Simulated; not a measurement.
# Li8F7N, r2SCAN: a self-consistent calculation at fixed positions

Program: an electronic-structure code (development build), plane waves with its own PAW datasets. The cell is a crystal's, with a point defect. It was generated, and needn't be a real material.

## Input

Lengths are in Å, energies in eV and positions fractional. Keys for the starting density, mixing and convergence are left out.

```yaml
crystal:
  lattice:
    - [0.0, 3.99815532, 3.99815532]
    - [3.99815532, 0.0, 3.99815532]
    - [3.99815532, 3.99815532, 0.0]
  atoms:
    - { symbol: Li, position: [0.0, 0.0, 0.0] }
    - { symbol: Li, position: [0.0, 0.0, 0.5] }
    - { symbol: Li, position: [0.0, 0.5, 0.0] }
    - { symbol: Li, position: [0.0, 0.5, 0.5] }
    - { symbol: Li, position: [0.5, 0.0, 0.0] }
    - { symbol: Li, position: [0.5, 0.0, 0.5] }
    - { symbol: Li, position: [0.5, 0.5, 0.0] }
    - { symbol: Li, position: [0.5, 0.5, 0.5] }
    - { symbol: F, position: [0.25, 0.25, 0.25] }
    - { symbol: F, position: [0.25, 0.25, 0.75] }
    - { symbol: F, position: [0.25, 0.75, 0.25] }
    - { symbol: F, position: [0.25, 0.75, 0.75] }
    - { symbol: F, position: [0.75, 0.25, 0.25] }
    - { symbol: F, position: [0.75, 0.25, 0.75] }
    - { symbol: F, position: [0.75, 0.75, 0.25] }
    - { symbol: "N", position: [0.75, 0.75, 0.75], spin: 1.0 }
kpoints:
  mp_grid: { grid: [4, 4, 4], shift: [0.0, 0.0, 0.0] }
magnetization:
  spin_polarized: true
scf:
  occupations: { method: fermi_dirac }
hamiltonian:
  pseudopotentials: { kind: paw }
  xc: r2scan
basis:
  ecutwfc: 500
total_charge: -1
```

## Result

- Free energy: -7709.9452 eV per cell, -481.8716 eV per atom (its zero depends on the PAW datasets)
- Energy extrapolated to zero smearing: -7709.9429 eV per cell
- Valence electrons: 79
- k-points at the start of the run: 36 (the crystal's symmetry wasn't imposed)
- Spin: collinear
- Total spin moment of the cell: about 1.0 μB

Electrons near each atom are the smooth valence density's integral over a sphere (radii in Å: Li 1.40, F 0.96, N 1.02). The spheres may overlap, only waves up to 11 Å⁻¹ are summed, and the values aren't ionic charges. The spin moments are the program's own, from other spheres that don't overlap.

| Atom | Electrons | Spin moment, μB |
|---|---|---|
| Li 1 | 3.74 | 0.00 |
| Li 2 | 3.91 | 0.00 |
| Li 3 | 3.91 | 0.00 |
| Li 4 | 3.80 | 0.03 |
| Li 5 | 3.80 | 0.03 |
| Li 6 | 3.91 | 0.00 |
| Li 7 | 3.91 | 0.00 |
| Li 8 | 3.74 | 0.00 |
| F 9 | 6.81 | 0.00 |
| F 10 | 6.81 | 0.01 |
| F 11 | 6.81 | 0.01 |
| F 12 | 6.81 | 0.00 |
| F 13 | 6.81 | 0.00 |
| F 14 | 6.81 | 0.01 |
| F 15 | 6.81 | 0.01 |
| N 16 | 4.81 | 0.64 |

Long-wave Fourier components of the smooth valence density, as its integral over the cell times exp(-iG·r), in electrons:

| h k l | d, Å | Re | Im |
|---|---|---|---|
| 0 0 1 | 4.617 | 0.00 | -1.69 |
| 0 1 0 | 4.617 | 0.00 | -1.69 |
| 1 0 0 | 4.617 | 0.00 | -1.68 |
| 1 1 1 | 4.617 | 0.00 | 1.69 |
| 0 1 1 | 3.998 | 1.59 | 0.00 |
| 1 0 1 | 3.998 | 1.87 | 0.00 |
| 1 1 0 | 3.998 | 1.87 | 0.00 |
| 0 1 -1 | 2.827 | -2.12 | 0.00 |
| 1 0 -1 | 2.827 | -1.93 | 0.00 |
| 1 1 2 | 2.827 | -1.93 | 0.00 |
| 1 2 1 | 2.827 | -1.93 | 0.00 |
| 1 -1 0 | 2.827 | -1.93 | 0.00 |
| 2 1 1 | 2.827 | -2.12 | 0.00 |
| 0 1 2 | 2.411 | 0.00 | 1.83 |

This state isn't known to be the ground state.
